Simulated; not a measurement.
# Mn2Pt2, HSE06: a self-consistent calculation at fixed positions

Program: an electronic-structure code (development build), plane waves with its own PAW datasets. The cell is strained, with displaced atoms. It was generated, and needn't be a real material.

## Input

Lengths are in Å, energies in eV and positions fractional. Keys for the starting density, mixing and convergence are left out.

```yaml
crystal:
  lattice:
    - [3.803539, -0.044123, 0.035636]
    - [-0.044123, 3.770124, -0.022451]
    - [0.034314, -0.021618, 3.640552]
  atoms:
    - { symbol: Mn, position: [0.465084, 0.525542, 0.071688] }
    - { symbol: Pt, position: [0.005512, 0.482659, 0.542632] }
    - { symbol: Pt, position: [0.471569, 0.97537, 0.462832] }
    - { symbol: Mn, position: [0.014051, 0.054714, 0.032665] }
kpoints:
  mp_grid: { grid: [3, 3, 3], shift: [0, 0, 0] }
magnetization:
  spin_polarized: false
scf:
  occupations: { method: gaussian, width: 0.0859 }
hamiltonian:
  pseudopotentials: { kind: paw }
  xc: hse06
basis:
  ecutwfc: 420
```

## Result

The hybrid ran on the mesh above. Its free energy and density were then corrected to a 5×5×5 mesh, by adding the change that a PBE run showed between the two meshes.

- Free energy: -32841.1856 eV per cell, -8210.2964 eV per atom (its zero depends on the PAW datasets)
- Valence electrons: 66
- k-points at the start of the run: 14
- Spin: not polarised

Electrons near each atom are the smooth valence density's integral over a sphere (radii in Å: Mn 1.40, Pt 1.40). The spheres may overlap, only waves up to 11 Å⁻¹ are summed, and the values aren't ionic charges.

| Atom | Electrons |
|---|---|
| Mn 1 | 15.20 |
| Pt 2 | 17.42 |
| Pt 3 | 17.51 |
| Mn 4 | 15.04 |

Long-wave Fourier components of the smooth valence density, as its integral over the cell times exp(-iG·r), in electrons:

| h k l | d, Å | Re | Im |
|---|---|---|---|
| 1 0 0 | 3.802 | 0.45 | -6.39 |
| 0 1 0 | 3.769 | -0.64 | -1.51 |
| 0 0 1 | 3.640 | -2.75 | -7.00 |
| 1 -1 0 | 2.708 | -1.04 | 7.27 |
| 1 0 1 | 2.654 | -0.56 | 6.14 |
| 1 1 0 | 2.646 | -0.27 | -7.31 |
| 0 1 -1 | 2.634 | -0.32 | 0.19 |
| 1 0 -1 | 2.605 | 2.22 | -7.49 |
| 0 1 1 | 2.603 | 0.88 | -4.55 |
| 1 -1 1 | 2.196 | 30.2 | -1.24 |
| 1 -1 -1 | 2.151 | 26.5 | 8.80 |
| 1 1 1 | 2.145 | 26.7 | -5.33 |
| 1 1 -1 | 2.136 | 28.4 | 5.15 |
| 2 0 0 | 1.901 | 24.5 | 3.38 |

This state isn't known to be the ground state.
